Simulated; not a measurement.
# N2SiF6, PBE: a self-consistent calculation at fixed positions

Program: an electronic-structure code (development build), plane waves with its own PAW datasets. The cell is strained, with displaced atoms. It was generated, and needn't be a real material.

## Input

Lengths are in Å, energies in eV and positions fractional. Keys for the starting density, mixing and convergence are left out.

```yaml
crystal:
  lattice:
    - [3.032267, 5.126742, 0.073484]
    - [-3.056668, 5.14083, -0.086755]
    - [0.132868, -0.006354, 4.755675]
  atoms:
    - { symbol: "N", position: [0.337066, 0.348358, 0.338377] }
    - { symbol: "N", position: [0.660689, 0.669184, 0.641809] }
    - { symbol: Si, position: [0.024167, 0.98586, 0.992525] }
    - { symbol: F, position: [0.157556, 0.723682, 0.799712] }
    - { symbol: F, position: [0.146539, 0.122191, 0.792074] }
    - { symbol: F, position: [0.717319, 0.143063, 0.796526] }
    - { symbol: F, position: [0.852784, 0.290288, 0.204178] }
    - { symbol: F, position: [0.283129, 0.887192, 0.204964] }
    - { symbol: F, position: [0.853261, 0.855647, 0.19448] }
kpoints:
  mp_grid: { grid: [4, 4, 4], shift: [0.0, 0.5, 0.5] }
magnetization:
  spin_polarized: false
scf:
  occupations: { method: fermi_dirac }
  lower_state_search: "off"
hamiltonian:
  pseudopotentials: { kind: paw }
  xc: pbe
basis:
  ecutwfc: 420
```

## Result

- Free energy: -6237.2795 eV per cell, -693.0311 eV per atom (its zero depends on the PAW datasets)
- Energy extrapolated to zero smearing: -6236.9020 eV per cell
- Valence electrons: 56
- k-points at the start of the run: 32
- Spin: not polarised

Electrons near each atom are the smooth valence density's integral over a sphere (radii in Å: N 1.02, Si 1.40, F 0.96). The spheres may overlap, only waves up to 11 Å⁻¹ are summed, and the values aren't ionic charges.

| Atom | Electrons |
|---|---|
| N 1 | 3.81 |
| N 2 | 3.80 |
| Si 3 | 6.85 |
| F 4 | 6.76 |
| F 5 | 6.74 |
| F 6 | 6.57 |
| F 7 | 6.59 |
| F 8 | 6.68 |
| F 9 | 6.62 |

Long-wave Fourier components of the smooth valence density, as its integral over the cell times exp(-iG·r), in electrons:

| h k l | d, Å | Re | Im |
|---|---|---|---|
| 0 1 0 | 5.243 | 12.8 | 0.32 |
| 1 0 0 | 5.222 | 10.6 | -0.64 |
| 1 1 0 | 5.134 | 12.2 | -1.53 |
| 0 0 1 | 4.750 | 8.72 | -0.07 |
| 0 1 -1 | 3.608 | 6.49 | -0.69 |
| 1 0 1 | 3.596 | 9.20 | -0.26 |
| 1 1 -1 | 3.491 | 7.94 | -1.83 |
| 1 1 1 | 3.482 | 4.77 | 2.48 |
| 0 1 1 | 3.439 | 7.80 | 0.97 |
| 1 0 -1 | 3.438 | 4.07 | -0.23 |
| 1 -1 0 | 3.041 | -1.59 | -1.65 |
| 1 2 0 | 2.989 | -1.29 | -2.79 |
| 2 1 0 | 2.977 | -2.34 | -1.36 |
| 1 -1 1 | 2.627 | -5.05 | -1.27 |

This state isn't known to be the ground state.
